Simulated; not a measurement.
# B2Si4Ni12H6FeMg2, r2SCAN: a self-consistent calculation at fixed positions

Program: an electronic-structure code (development build), plane waves with its own PAW datasets. The cell is a stack of two films. It was generated, and needn't be a real material.

## Input

Lengths are in Å, energies in eV and positions fractional. Keys for the starting density, mixing and convergence are left out.

```yaml
crystal:
  lattice:
    - [5.525298, -0.055184, -0.098128]
    - [-2.81044, 4.847386, 0.009479]
    - [-0.199523, -0.092939, 10.966097]
  atoms:
    - { symbol: B, position: [0.518436, 0.486329, 0.25411] }
    - { symbol: B, position: [0.477872, 0.443981, 0.61419] }
    - { symbol: Si, position: [0.808558, 0.102507, 0.09176] }
    - { symbol: Si, position: [0.829991, 0.12059, 0.440532] }
    - { symbol: Si, position: [0.149855, 0.772655, 0.084915] }
    - { symbol: Si, position: [0.133173, 0.780422, 0.435723] }
    - { symbol: Ni, position: [0.0768, 0.447053, 0.268238] }
    - { symbol: Ni, position: [0.103914, 0.459274, 0.617708] }
    - { symbol: Ni, position: [0.852785, 0.789485, 0.255757] }
    - { symbol: Ni, position: [0.850498, 0.826763, 0.619292] }
    - { symbol: Ni, position: [0.454863, 0.021512, 0.268273] }
    - { symbol: Ni, position: [0.492876, 0.067628, 0.615447] }
    - { symbol: Ni, position: [0.733749, 0.441569, 0.087528] }
    - { symbol: Ni, position: [0.75335, 0.467046, 0.441049] }
    - { symbol: Ni, position: [0.214466, 0.186375, 0.090575] }
    - { symbol: Ni, position: [0.226586, 0.183364, 0.43323] }
    - { symbol: Ni, position: [0.499918, 0.716344, 0.090793] }
    - { symbol: Ni, position: [0.49123, 0.699991, 0.431441] }
    - { symbol: H, position: [0.092014, 0.655353, 0.91686] }
    - { symbol: H, position: [0.222142, 0.974943, 0.781764] }
    - { symbol: H, position: [0.748586, 0.951389, 0.795804] }
    - { symbol: H, position: [0.588903, 0.636712, 0.906199] }
    - { symbol: H, position: [0.076254, 0.117879, 0.898435] }
    - { symbol: H, position: [0.76373, 0.48673, 0.796756] }
    - { symbol: Fe, position: [0.903129, 0.808205, 0.843681] }
    - { symbol: Mg, position: [0.58434, 0.13357, 0.913045] }
    - { symbol: Mg, position: [0.235258, 0.459574, 0.789037] }
kpoints:
  mp_grid: { grid: [4, 4, 2], shift: [0.0, 0.5, 0.5] }
magnetization:
  spin_polarized: false
scf:
  occupations: { method: fermi_dirac }
  lower_state_search: "off"
hamiltonian:
  pseudopotentials: { kind: paw }
  xc: r2scan
basis:
  ecutwfc: 500
```

## Result

- Free energy: -81440.5218 eV per cell, -3016.3156 eV per atom (its zero depends on the PAW datasets)
- Energy extrapolated to zero smearing: -81440.3338 eV per cell
- Valence electrons: 280
- k-points at the start of the run: 16
- Spin: not polarised

Electrons near each atom are the smooth valence density's integral over a sphere (radii in Å: B 1.15, Si 1.40, Ni 1.38, H 0.66, Fe 1.40, Mg 1.40). The spheres may overlap, only waves up to 11 Å⁻¹ are summed, and the values aren't ionic charges.

| Atom | Electrons |
|---|---|
| B 1 | 2.94 |
| B 2 | 2.60 |
| Si 3 | 4.50 |
| Si 4 | 4.12 |
| Si 5 | 4.07 |
| Si 6 | 4.53 |
| Ni 7 | 17.67 |
| Ni 8 | 17.75 |
| Ni 9 | 18.13 |
| Ni 10 | 17.54 |
| Ni 11 | 17.64 |
| Ni 12 | 17.39 |
| Ni 13 | 18.24 |
| Ni 14 | 18.33 |
| Ni 15 | 18.06 |
| Ni 16 | 18.23 |
| Ni 17 | 18.33 |
| Ni 18 | 18.13 |
| H 19 | 0.63 |
| H 20 | 0.63 |
| H 21 | 0.70 |
| H 22 | 0.64 |
| H 23 | 0.67 |
| H 24 | 0.64 |
| Fe 25 | 16.31 |
| Mg 26 | 9.05 |
| Mg 27 | 9.35 |

Long-wave Fourier components of the smooth valence density, as its integral over the cell times exp(-iG·r), in electrons:

| h k l | d, Å | Re | Im |
|---|---|---|---|
| 0 0 1 | 10.960 | -27.9 | -41.9 |
| 0 0 2 | 5.480 | 5.15 | -23.7 |
| 1 -1 0 | 4.834 | 17.3 | -7.69 |
| 0 1 0 | 4.819 | -11.8 | 10.6 |
| 1 0 0 | 4.750 | -6.03 | 7.86 |
| 1 -1 -1 | 4.461 | 9.81 | -3.87 |
| 0 1 -1 | 4.439 | 7.24 | -10.2 |
| 1 0 -1 | 4.422 | 0.15 | -8.51 |
| 1 -1 1 | 4.386 | 1.23 | -5.24 |
| 0 1 1 | 4.383 | 1.66 | 8.47 |
| 1 0 1 | 4.296 | -4.72 | 20.4 |
| 1 -1 -2 | 3.667 | 4.01 | -13.3 |
| 1 0 -2 | 3.662 | -23.9 | 1.71 |
| 0 0 3 | 3.653 | -2.68 | -6.07 |

This state isn't known to be the ground state.
